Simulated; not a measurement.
# PaO2, a composed functional: a self-consistent calculation at fixed positions

Program: an electronic-structure code (development build), plane waves with its own PAW datasets. The cell is disordered. It was generated, and needn't be a real material.

## Input

Lengths are in Å, energies in eV and positions fractional. Keys for the starting density, mixing and convergence are left out.

```yaml
crystal:
  lattice:
    - [4.063861, -0.419035, -0.147777]
    - [0.110838, 3.399906, -0.326962]
    - [-0.122775, 0.101568, 3.240987]
  atoms:
    - { symbol: Pa, position: [0.791899, 0.06424, 0.076128] }
    - { symbol: O, position: [0.27894, 0.724054, 0.286163] }
    - { symbol: O, position: [0.471281, 0.43348, 0.584073] }
kpoints:
  mp_grid: { grid: [5, 5, 6], shift: [0.0, 0.0, 0.5] }
magnetization:
  spin_polarized: false
scf:
  occupations: { method: fermi_dirac }
  lower_state_search: "off"
hamiltonian:
  pseudopotentials: { kind: paw }
  xc: { exchange: r2scan, correlation: pbe }
basis:
  ecutwfc: 500
```

## Result

- Free energy: -14790.1762 eV per cell, -4930.0587 eV per atom (its zero depends on the PAW datasets)
- Energy extrapolated to zero smearing: -14790.1026 eV per cell
- Valence electrons: 25
- k-points at the start of the run: 75
- Spin: not polarised

Electrons near each atom are the smooth valence density's integral over a sphere (radii in Å: Pa 1.40, O 0.95). The spheres may overlap, only waves up to 11 Å⁻¹ are summed, and the values aren't ionic charges.

| Atom | Electrons |
|---|---|
| Pa 1 | 9.69 |
| O 2 | 5.63 |
| O 3 | 5.62 |

Long-wave Fourier components of the smooth valence density, as the integral over the cell of the density times exp(-iG·r), in electrons:

| h k l | d, Å | Re | Im |
|---|---|---|---|
| 1 0 0 | 4.066 | -4.10 | 0.98 |
| 0 1 0 | 3.401 | 0.23 | 0.54 |
| 0 0 1 | 3.227 | -0.38 | -4.59 |
| 1 -1 0 | 2.706 | -0.44 | 4.13 |
| 1 0 -1 | 2.635 | 6.30 | 6.34 |
| 1 1 0 | 2.521 | 9.26 | 4.81 |
| 1 0 1 | 2.433 | 2.05 | 2.26 |
| 0 1 -1 | 2.429 | 1.42 | 2.02 |
| 0 1 1 | 2.262 | 8.39 | -2.47 |
| 1 1 -1 | 2.095 | -1.53 | 2.09 |
| 1 -1 1 | 2.076 | -0.01 | 6.83 |
| 1 -1 -1 | 2.071 | -4.34 | -2.39 |
| 2 0 0 | 2.033 | -1.70 | 3.05 |
| 1 1 1 | 1.894 | -2.19 | -2.28 |

This state isn't known to be the ground state.
